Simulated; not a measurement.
# Zr4C2S2, PBE: a self-consistent calculation at fixed positions

Program: an electronic-structure code (development build), plane waves with its own PAW datasets. The cell matches entry 9008972 of the Crystallography Open Database, at 1.038 times its volume per atom.

## Input

Lengths are in Å, energies in eV and positions fractional. Keys for the starting density, mixing and convergence are left out.

```yaml
crystal:
  lattice:
    - [1.719365, 2.978026, 0.0]
    - [-1.719365, 2.978026, 0.0]
    - [0.0, 0.0, 12.262375]
  atoms:
    - { symbol: Zr, position: [0.33333, 0.33334, 0.099] }
    - { symbol: Zr, position: [0.66666, 0.66667, 0.599] }
    - { symbol: Zr, position: [0.33333, 0.33334, 0.401] }
    - { symbol: Zr, position: [0.66667, 0.66667, 0.901] }
    - { symbol: C, position: [0.0, 0.0, 0.0] }
    - { symbol: C, position: [0.0, 0.0, 0.5] }
    - { symbol: S, position: [0.66667, 0.66666, 0.25] }
    - { symbol: S, position: [0.33334, 0.33333, 0.75] }
kpoints:
  mp_grid: { grid: [6, 6, 2], shift: [0.0, 0.0, 0.0] }
magnetization:
  spin_polarized: false
scf:
  occupations: { method: cold, width: 0.0844 }
  lower_state_search: "off"
hamiltonian:
  pseudopotentials: { kind: paw }
  xc: pbe
basis:
  ecutwfc: 420
```

## Result

- Free energy: -19052.4936 eV per cell, -2381.5617 eV per atom (its zero depends on the PAW datasets)
- Energy extrapolated to zero smearing: -19052.4926 eV per cell
- Valence electrons: 68
- k-points at the start of the run: 14
- Spin: not polarised

Electrons near each atom are the smooth valence density's integral over a sphere (radii in Å: Zr 1.40, C 1.06, S 1.32). The spheres may overlap, only waves up to 11 Å⁻¹ are summed, and the values aren't ionic charges.

| Atom | Electrons |
|---|---|
| Zr 1 | 10.20 |
| Zr 2 | 10.20 |
| Zr 3 | 10.20 |
| Zr 4 | 10.20 |
| C 5 | 3.86 |
| C 6 | 3.86 |
| S 7 | 5.52 |
| S 8 | 5.52 |

Long-wave Fourier components of the smooth valence density, as its integral over the cell times exp(-iG·r), in electrons:

| h k l | d, Å | Re | Im |
|---|---|---|---|
| 0 0 2 | 6.131 | 10.1 | 0.00 |
| 0 0 4 | 3.066 | -8.60 | 0.00 |
| 1 1 0 | 2.978 | -9.47 | 0.00 |
| 0 1 0 | 2.978 | -9.47 | 0.00 |
| 1 0 0 | 2.978 | -9.47 | 0.00 |
| 1 1 1 | 2.894 | 7.13 | 0.00 |
| 1 1 -1 | 2.894 | -7.13 | 0.00 |
| 0 1 1 | 2.894 | -7.13 | 0.00 |
| 0 1 -1 | 2.894 | 7.13 | 0.00 |
| 1 0 1 | 2.894 | -7.13 | 0.00 |
| 1 0 -1 | 2.894 | 7.13 | 0.00 |
| 1 1 2 | 2.679 | 3.01 | 0.00 |
| 1 1 -2 | 2.679 | 3.01 | 0.00 |
| 0 1 2 | 2.679 | 3.01 | 0.00 |

This state isn't known to be the ground state.
